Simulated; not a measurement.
# Mg2Ge4, r2SCAN: a self-consistent calculation at fixed positions

Program: an electronic-structure code (development build), plane waves with its own PAW datasets. The cell is a known structure type with other elements put in, then strained and with its atoms displaced. It was generated, and needn't be a real material.

## Input

Lengths are in Å, energies in eV and positions fractional. Keys for the starting density, mixing and convergence are left out.

```yaml
crystal:
  lattice:
    - [3.762951, -0.013882, -0.005086]
    - [1.908771, -7.408185, 0.001405]
    - [0.005038, 0.001989, -3.738488]
  atoms:
    - { symbol: Mg, position: [0.143101, 0.795814, 0.744779] }
    - { symbol: Mg, position: [0.872355, 0.200021, 0.267931] }
    - { symbol: Ge, position: [0.719562, 0.494682, 0.736523] }
    - { symbol: Ge, position: [0.255127, 0.494589, 0.255845] }
    - { symbol: Ge, position: [0.387738, 0.1362, 0.724715] }
    - { symbol: Ge, position: [0.506823, 0.874299, 0.224793] }
kpoints:
  mp_grid: { grid: [5, 3, 5], shift: [0.5, 0.5, 0.0] }
magnetization:
  spin_polarized: false
scf:
  occupations: { method: gaussian, width: 0.1564 }
  lower_state_search: "off"
hamiltonian:
  pseudopotentials: { kind: paw }
  xc: r2scan
basis:
  ecutwfc: 500
```

## Result

- Free energy: -21062.8232 eV per cell, -3510.4705 eV per atom (its zero depends on the PAW datasets)
- Energy extrapolated to zero smearing: -21062.8014 eV per cell
- Valence electrons: 76
- k-points at the start of the run: 38
- Spin: not polarised

Electrons near each atom are the smooth valence density's integral over a sphere (radii in Å: Mg 1.40, Ge 1.40). The spheres may overlap, only waves up to 11 Å⁻¹ are summed, and the values aren't ionic charges.

| Atom | Electrons |
|---|---|
| Mg 1 | 9.12 |
| Mg 2 | 9.10 |
| Ge 3 | 13.04 |
| Ge 4 | 13.03 |
| Ge 5 | 13.08 |
| Ge 6 | 13.05 |

Long-wave Fourier components of the smooth valence density, as its integral over the cell times exp(-iG·r), in electrons:

| h k l | d, Å | Re | Im |
|---|---|---|---|
| 0 1 0 | 7.401 | -2.80 | -1.39 |
| 0 0 1 | 3.739 | -2.46 | 0.00 |
| 0 2 0 | 3.700 | 7.10 | 1.22 |
| 1 1 0 | 3.653 | -2.06 | -5.97 |
| 1 0 0 | 3.640 | -11.2 | -7.20 |
| 0 1 -1 | 3.338 | 0.18 | 3.64 |
| 0 1 1 | 3.336 | 1.80 | 2.39 |
| 1 2 0 | 3.003 | -9.23 | -1.78 |
| 1 -1 0 | 2.982 | -11.8 | -1.94 |
| 0 2 -1 | 2.631 | -10.2 | 4.50 |
| 0 2 1 | 2.629 | 10.0 | 1.68 |
| 1 1 1 | 2.616 | 4.23 | -0.52 |
| 1 0 1 | 2.612 | -2.43 | 0.38 |
| 1 1 -1 | 2.610 | -5.59 | -0.50 |

This state isn't known to be the ground state.
